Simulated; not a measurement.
# AuCrS2, a composed functional: a self-consistent calculation at fixed positions

Program: an electronic-structure code (development build), plane waves with its own PAW datasets. The cell is strained, with displaced atoms. It was generated, and needn't be a real material.

## Input

Lengths are in Å, energies in eV and positions fractional. Keys for the starting density, mixing and convergence are left out.

```yaml
crystal:
  lattice:
    - [1.783577, 3.056166, 0.002675]
    - [-1.77118, 3.049008, -0.002897]
    - [-1.763865, 1.013684, 7.228617]
  atoms:
    - { symbol: Au, position: [0.796649, 0.355246, 0.513632], spin: 0.0 }
    - { symbol: Cr, position: [0.266236, 0.329538, 0.998401], spin: 3.0 }
    - { symbol: S, position: [0.935489, 0.074963, 0.81358], spin: 0.0 }
    - { symbol: S, position: [0.756701, 0.548404, 0.176693], spin: 0.0 }
kpoints:
  mp_grid: { grid: [2, 2, 1], shift: [0, 0, 0] }
magnetization:
  spin_polarized: true
scf:
  occupations: { method: gaussian, width: 0.0877 }
hamiltonian:
  pseudopotentials: { kind: paw }
  xc:
    exchange: pbe
    correlation: pbe
    exx: { coeff: 0.399, omega: 0.339 }
basis:
  ecutwfc: 420
```

## Result

The hybrid ran on the mesh above. Its free energy and density were then corrected to a 6×6×3 mesh, by adding the change that a PBE run showed between the two meshes.

- Free energy: -18338.5459 eV per cell, -4584.6365 eV per atom (its zero depends on the PAW datasets)
- Valence electrons: 45
- k-points at the start of the run: 4
- Spin: collinear
- Total spin moment of the cell: about 3.0 μB

Electrons near each atom are the smooth valence density's integral over a sphere (radii in Å: Au 1.40, Cr 1.40, S 1.32). The spheres may overlap, only waves up to 11 Å⁻¹ are summed, and the values aren't ionic charges. The spin moments are the program's own, from other spheres that don't overlap.

| Atom | Electrons | Spin moment, μB |
|---|---|---|
| Au 1 | 17.93 | -0.01 |
| Cr 2 | 13.39 | 2.76 |
| S 3 | 5.67 | -0.11 |
| S 4 | 5.54 | -0.10 |

Long-wave Fourier components of the smooth valence density, as its integral over the cell times exp(-iG·r), in electrons:

| h k l | d, Å | Re | Im |
|---|---|---|---|
| 0 0 1 | 7.231 | -0.12 | 1.75 |
| 0 0 2 | 3.616 | 19.2 | -2.40 |
| 1 0 0 | 3.048 | 5.09 | 5.77 |
| 0 1 1 | 3.035 | 5.23 | 4.78 |
| 1 1 0 | 3.023 | 0.85 | -6.99 |
| 1 0 -1 | 2.958 | -3.81 | -21.0 |
| 0 1 0 | 2.953 | -11.6 | -17.6 |
| 1 1 1 | 2.938 | -14.8 | 17.0 |
| 1 0 1 | 2.680 | -2.74 | -15.4 |
| 0 1 2 | 2.666 | -10.6 | -11.4 |
| 1 1 -1 | 2.660 | -11.7 | 9.38 |
| 0 1 -1 | 2.507 | -0.04 | -1.93 |
| 1 0 -2 | 2.507 | -1.89 | -1.05 |
| 1 1 2 | 2.497 | -4.77 | -1.50 |

This state isn't known to be the ground state.
